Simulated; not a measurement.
# FCu2O2Sr, PBE0: a self-consistent calculation at fixed positions

Program: an electronic-structure code (development build), plane waves with its own PAW datasets. The cell is a crystal's, with a point defect. It was generated, and needn't be a real material.

## Input

Lengths are in Å, energies in eV and positions fractional. Keys for the starting density, mixing and convergence are left out.

```yaml
crystal:
  lattice:
    - [3.951207, 0.008177, -9.8e-05]
    - [1.963579, -5.790522, 0.034881]
    - [8.7e-05, 0.021101, -3.521506]
  atoms:
    - { symbol: F, position: [0.50517, 0.008327, 0.995464] }
    - { symbol: Cu, position: [0.34366, 0.334761, 0.975987], spin: 1.0 }
    - { symbol: Cu, position: [0.677477, 0.66021, 0.007977], spin: 1.0 }
    - { symbol: O, position: [0.168205, 0.67659, 0.003657] }
    - { symbol: O, position: [0.829566, 0.331562, 0.003147] }
    - { symbol: Sr, position: [0.002873, 0.991502, 0.496155] }
kpoints:
  mp_grid: { grid: [5, 3, 5], shift: [0, 0, 0] }
magnetization:
  spin_polarized: true
scf:
  occupations: { method: gaussian, width: 0.0379 }
hamiltonian:
  pseudopotentials: { kind: paw }
  xc: pbe0
total_charge: -1
basis:
  ecutwfc: 420
```

## Result

- Free energy: -18727.7379 eV per cell, -3121.2896 eV per atom (its zero depends on the PAW datasets)
- Energy extrapolated to zero smearing: -18727.7379 eV per cell
- Valence electrons: 68
- k-points at the start of the run: 38
- Spin: collinear, with every site's spin moment under 0.01 μB

Electrons near each atom are the smooth valence density's integral over a sphere (radii in Å: F 0.96, Cu 1.40, O 0.95, Sr 1.40). The spheres may overlap, only waves up to 11 Å⁻¹ are summed, and the values aren't ionic charges.

| Atom | Electrons |
|---|---|
| F 1 | 6.85 |
| Cu 2 | 19.35 |
| Cu 3 | 19.28 |
| O 4 | 5.76 |
| O 5 | 5.77 |
| Sr 6 | 8.18 |

Long-wave Fourier components of the smooth valence density, as its integral over the cell times exp(-iG·r), in electrons:

| h k l | d, Å | Re | Im |
|---|---|---|---|
| 0 1 0 | 5.794 | -9.41 | -0.09 |
| 1 0 0 | 3.744 | -10.9 | 1.18 |
| 1 1 0 | 3.735 | -9.71 | 1.38 |
| 0 0 1 | 3.521 | 41.4 | 1.38 |
| 0 1 -1 | 3.025 | -21.1 | 0.05 |
| 0 1 1 | 2.993 | -15.8 | -1.12 |
| 0 2 0 | 2.897 | -8.59 | -0.22 |
| 1 -1 0 | 2.768 | 18.4 | -2.99 |
| 1 2 0 | 2.756 | 18.6 | 0.48 |
| 1 0 1 | 2.570 | -16.0 | 0.10 |
| 1 1 -1 | 2.567 | -14.9 | 1.61 |
| 1 0 -1 | 2.560 | -20.5 | 2.41 |
| 1 1 1 | 2.557 | -19.7 | -0.11 |
| 0 2 -1 | 2.251 | -11.7 | -0.54 |

This state isn't known to be the ground state.
